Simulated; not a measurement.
# Tb2O4Ni2, PBEsol: a self-consistent calculation at fixed positions

Program: an electronic-structure code (development build), plane waves with its own PAW datasets. The cell is a known structure type with other elements put in, then strained and with its atoms displaced. It was generated, and needn't be a real material.

## Input

Lengths are in Å, energies in eV and positions fractional. Keys for the starting density, mixing and convergence are left out.

```yaml
crystal:
  lattice:
    - [1.721654, 3.004488, 0.018775]
    - [-1.753475, 3.02286, 0.009003]
    - [0.031488, 0.051678, 11.155983]
  atoms:
    - { symbol: Tb, position: [0.031732, 0.987658, 0.999092] }
    - { symbol: Tb, position: [0.984009, 0.028004, 0.513978] }
    - { symbol: O, position: [0.290642, 0.331867, 0.086593] }
    - { symbol: O, position: [0.68744, 0.677251, 0.589278] }
    - { symbol: O, position: [0.328028, 0.322438, 0.414432] }
    - { symbol: O, position: [0.696867, 0.633099, 0.90886] }
    - { symbol: Ni, position: [0.34331, 0.340012, 0.246064] }
    - { symbol: Ni, position: [0.717629, 0.616309, 0.747784] }
kpoints:
  mp_grid: { grid: [6, 6, 2], shift: [0.0, 0.5, 0.5] }
magnetization:
  spin_polarized: false
scf:
  occupations: { method: fermi_dirac, width: 0.1236 }
  lower_state_search: "off"
hamiltonian:
  pseudopotentials: { kind: paw }
  xc: pbesol
basis:
  ecutwfc: 420
```

## Result

- Free energy: -33524.3132 eV per cell, -4190.5392 eV per atom (its zero depends on the PAW datasets)
- Energy extrapolated to zero smearing: -33523.3456 eV per cell
- Valence electrons: 98
- k-points at the start of the run: 36
- Spin: not polarised

Electrons near each atom are the smooth valence density's integral over a sphere (radii in Å: Tb 1.40, O 0.95, Ni 1.38). The spheres may overlap, only waves up to 11 Å⁻¹ are summed, and the values aren't ionic charges.

| Atom | Electrons |
|---|---|
| Tb 1 | 17.22 |
| Tb 2 | 17.22 |
| O 3 | 5.76 |
| O 4 | 5.80 |
| O 5 | 5.66 |
| O 6 | 5.73 |
| Ni 7 | 17.80 |
| Ni 8 | 18.07 |

Long-wave Fourier components of the smooth valence density, as its integral over the cell times exp(-iG·r), in electrons:

| h k l | d, Å | Re | Im |
|---|---|---|---|
| 0 0 1 | 11.155 | 0.20 | 1.95 |
| 0 0 2 | 5.578 | 8.87 | -3.82 |
| 0 0 3 | 3.719 | -0.28 | 3.60 |
| 0 1 0 | 3.024 | -3.38 | -4.11 |
| 1 1 0 | 3.014 | -0.11 | -2.19 |
| 1 0 0 | 2.997 | 6.35 | 0.94 |
| 0 1 -1 | 2.919 | 27.0 | 4.24 |
| 0 1 1 | 2.919 | -28.7 | -0.28 |
| 1 1 1 | 2.916 | 31.2 | -0.89 |
| 1 1 -1 | 2.902 | -30.8 | -0.98 |
| 1 0 1 | 2.901 | -31.9 | 1.58 |
| 1 0 -1 | 2.887 | 33.4 | -9.75 |
| 0 0 4 | 2.789 | 37.5 | -1.56 |
| 1 1 2 | 2.662 | 28.1 | -2.74 |

This state isn't known to be the ground state.
